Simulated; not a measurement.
# LaC4Sb2, BLYP: a self-consistent calculation at fixed positions

Program: an electronic-structure code (development build), plane waves with its own PAW datasets. The cell is a known structure type with other elements put in, at an estimated volume. It was generated, and needn't be a real material.

## Input

Lengths are in Å, energies in eV and positions fractional. Keys for the starting density, mixing and convergence are left out.

```yaml
crystal:
  lattice:
    - [2.077267, 3.597926, 0.0]
    - [-2.077267, 3.597926, 0.0]
    - [0.0, -2.398617, 7.237759]
  atoms:
    - { symbol: La, position: [0.0, 0.0, 0.0] }
    - { symbol: C, position: [0.14196, 0.14196, 0.42588] }
    - { symbol: C, position: [0.85804, 0.85804, 0.57412] }
    - { symbol: C, position: [0.43411, 0.43411, 0.30233] }
    - { symbol: C, position: [0.56589, 0.56589, 0.69767] }
    - { symbol: Sb, position: [0.25634, 0.25634, 0.76902] }
    - { symbol: Sb, position: [0.74366, 0.74366, 0.23098] }
kpoints:
  mp_grid: { grid: [5, 5, 3], shift: [0.5, 0.5, 0.0] }
magnetization:
  spin_polarized: false
scf:
  occupations: { method: fermi_dirac }
  lower_state_search: "off"
hamiltonian:
  pseudopotentials: { kind: paw }
  xc: blyp
basis:
  ecutwfc: 420
```

## Result

- Free energy: -20260.4521 eV per cell, -2894.3503 eV per atom (its zero depends on the PAW datasets)
- Energy extrapolated to zero smearing: -20260.3807 eV per cell
- Valence electrons: 57
- k-points at the start of the run: 24
- Spin: not polarised

Electrons near each atom are the smooth valence density's integral over a sphere (radii in Å: La 1.40, C 1.06, Sb 1.40). The spheres may overlap, only waves up to 11 Å⁻¹ are summed, and the values aren't ionic charges.

| Atom | Electrons |
|---|---|
| La 1 | 8.54 |
| C 2 | 3.19 |
| C 3 | 3.19 |
| C 4 | 3.32 |
| C 5 | 3.32 |
| Sb 6 | 13.26 |
| Sb 7 | 13.26 |

Long-wave Fourier components of the smooth valence density, as its integral over the cell times exp(-iG·r), in electrons:

| h k l | d, Å | Re | Im |
|---|---|---|---|
| 0 0 1 | 7.238 | 3.33 | 0.00 |
| 0 0 2 | 3.619 | -15.4 | 0.00 |
| 0 1 0 | 3.550 | 2.73 | 0.00 |
| 1 0 0 | 3.550 | 2.73 | 0.00 |
| 1 1 -1 | 3.550 | 2.72 | 0.00 |
| 0 1 -1 | 3.415 | -12.1 | 0.00 |
| 1 0 -1 | 3.415 | -12.1 | 0.00 |
| 1 1 0 | 3.415 | -12.1 | 0.00 |
| 0 1 1 | 2.999 | 17.0 | 0.00 |
| 1 0 1 | 2.999 | 17.0 | 0.00 |
| 1 1 -2 | 2.999 | 17.0 | 0.00 |
| 1 1 1 | 2.771 | 1.02 | 0.00 |
| 0 1 -2 | 2.771 | 1.02 | 0.00 |
| 1 0 -2 | 2.771 | 1.02 | 0.00 |

This state isn't known to be the ground state.
